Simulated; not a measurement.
# Cd2In4S8, r2SCAN: a self-consistent calculation at fixed positions

Program: an electronic-structure code (development build), plane waves with its own PAW datasets. The cell matches entry 9012323 of the Crystallography Open Database, at 1.047 times its volume per atom.

## Input

Lengths are in Å, energies in eV and positions fractional. Keys for the starting density, mixing and convergence are left out.

```yaml
crystal:
  lattice:
    - [0.0, 5.482141, 5.482141]
    - [5.482141, 0.0, 5.482141]
    - [5.482141, 5.482141, 0.0]
  atoms:
    - { symbol: Cd, position: [0.0, 0.0, 0.0] }
    - { symbol: Cd, position: [0.25, 0.25, 0.25] }
    - { symbol: In, position: [0.625, 0.625, 0.625] }
    - { symbol: In, position: [0.125, 0.625, 0.625] }
    - { symbol: In, position: [0.625, 0.625, 0.125] }
    - { symbol: In, position: [0.625, 0.125, 0.625] }
    - { symbol: S, position: [0.386, 0.386, 0.386] }
    - { symbol: S, position: [0.408, 0.864, 0.864] }
    - { symbol: S, position: [0.386, 0.386, 0.842] }
    - { symbol: S, position: [0.864, 0.408, 0.864] }
    - { symbol: S, position: [0.842, 0.386, 0.386] }
    - { symbol: S, position: [0.864, 0.864, 0.864] }
    - { symbol: S, position: [0.386, 0.842, 0.386] }
    - { symbol: S, position: [0.864, 0.864, 0.408] }
kpoints:
  mp_grid: { grid: [3, 3, 3], shift: [0.0, 0.0, 0.0] }
magnetization:
  spin_polarized: false
scf:
  occupations: { method: fermi_dirac, width: 0.0959 }
  lower_state_search: "off"
hamiltonian:
  pseudopotentials: { kind: paw }
  xc: r2scan
basis:
  ecutwfc: 500
```

## Result

- Free energy: -46241.4966 eV per cell, -3302.9640 eV per atom (its zero depends on the PAW datasets)
- Energy extrapolated to zero smearing: -46241.4965 eV per cell
- Valence electrons: 140
- k-points at the start of the run: 4
- Spin: not polarised

Electrons near each atom are the smooth valence density's integral over a sphere (radii in Å: Cd 1.40, In 1.40, S 1.32). The spheres may overlap, only waves up to 11 Å⁻¹ are summed, and the values aren't ionic charges.

| Atom | Electrons |
|---|---|
| Cd 1 | 18.65 |
| Cd 2 | 18.65 |
| In 3 | 11.37 |
| In 4 | 11.37 |
| In 5 | 11.37 |
| In 6 | 11.37 |
| S 7 | 5.37 |
| S 8 | 5.37 |
| S 9 | 5.37 |
| S 10 | 5.37 |
| S 11 | 5.37 |
| S 12 | 5.37 |
| S 13 | 5.37 |
| S 14 | 5.37 |

Long-wave Fourier components of the smooth valence density, as its integral over the cell times exp(-iG·r), in electrons:

| h k l | d, Å | Re | Im |
|---|---|---|---|
| 0 0 1 | 6.330 | -0.73 | 0.73 |
| 0 1 0 | 6.330 | -0.73 | 0.73 |
| 1 0 0 | 6.330 | -0.73 | 0.73 |
| 1 1 1 | 6.330 | -0.73 | -0.73 |
| 0 1 -1 | 3.877 | 31.4 | 0.00 |
| 1 0 -1 | 3.877 | 31.4 | 0.00 |
| 1 1 2 | 3.877 | 31.4 | 0.00 |
| 1 2 1 | 3.877 | 31.4 | 0.00 |
| 1 -1 0 | 3.877 | 31.4 | 0.00 |
| 2 1 1 | 3.877 | 31.4 | 0.00 |
| 0 1 2 | 3.306 | 25.1 | 25.1 |
| 0 2 1 | 3.306 | 25.1 | 25.1 |
| 1 0 2 | 3.306 | 25.1 | 25.1 |
| 1 1 -1 | 3.306 | 25.1 | -25.1 |

This state isn't known to be the ground state.
